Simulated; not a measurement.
# Hg2Se2S, B3LYP: a self-consistent calculation at fixed positions

Program: an electronic-structure code (development build), plane waves with its own PAW datasets. The cell is a crystal's, with a point defect. It was generated, and needn't be a real material.

## Input

Lengths are in Å, energies in eV and positions fractional. Keys for the starting density, mixing and convergence are left out.

```yaml
crystal:
  lattice:
    - [-3.167505, 6.397885, 3.19287]
    - [3.119211, 0.005038, 3.134499]
    - [3.136732, 3.189798, -0.012484]
  atoms:
    - { symbol: Hg, position: [0.019519, 0.04596, 0.967835] }
    - { symbol: Hg, position: [0.515525, 0.497291, 0.960759] }
    - { symbol: Se, position: [0.120808, 0.348069, 0.248042] }
    - { symbol: Se, position: [0.62706, 0.873521, 0.179655] }
    - { symbol: S, position: [0.164104, 0.665044, 0.609835] }
kpoints:
  mp_grid: { grid: [2, 3, 3], shift: [0, 0, 0] }
magnetization:
  spin_polarized: false
scf:
  occupations: { method: fermi_dirac }
hamiltonian:
  pseudopotentials: { kind: paw }
  xc: b3lyp
basis:
  ecutwfc: 420
```

## Result

The hybrid ran on the mesh above. Its free energy and density were then corrected to a 3×5×5 mesh, by adding the change that a BLYP run showed between the two meshes.

- Free energy: -39519.6307 eV per cell, -7903.9261 eV per atom (its zero depends on the PAW datasets)
- Valence electrons: 78
- k-points at the start of the run: 10
- Spin: not polarised

Electrons near each atom are the smooth valence density's integral over a sphere (radii in Å: Hg 1.40, Se 1.40, S 1.32). The spheres may overlap, only waves up to 11 Å⁻¹ are summed, and the values aren't ionic charges.

| Atom | Electrons |
|---|---|
| Hg 1 | 18.70 |
| Hg 2 | 18.52 |
| Se 3 | 15.13 |
| Se 4 | 14.96 |
| S 5 | 5.36 |

Long-wave Fourier components of the smooth valence density, as its integral over the cell times exp(-iG·r), in electrons:

| h k l | d, Å | Re | Im |
|---|---|---|---|
| 1 0 0 | 7.354 | 3.01 | -4.47 |
| 1 0 1 | 3.838 | -3.45 | 5.19 |
| 0 1 0 | 3.789 | -0.93 | -2.50 |
| 0 1 1 | 3.780 | 1.43 | -5.71 |
| 2 0 0 | 3.677 | 26.8 | -33.5 |
| 0 0 1 | 3.659 | 30.6 | -14.5 |
| 1 1 1 | 3.639 | 17.2 | 21.0 |
| 1 -1 0 | 3.632 | 26.8 | 24.8 |
| 2 0 1 | 3.193 | 7.27 | -4.13 |
| 1 1 0 | 3.155 | 4.00 | -5.84 |
| 1 -1 -1 | 3.140 | 6.19 | 3.51 |
| 2 1 1 | 2.911 | -0.84 | -4.30 |
| 1 0 -1 | 2.905 | -4.87 | 5.20 |
| 2 -1 0 | 2.899 | -0.49 | 4.45 |

This state isn't known to be the ground state.
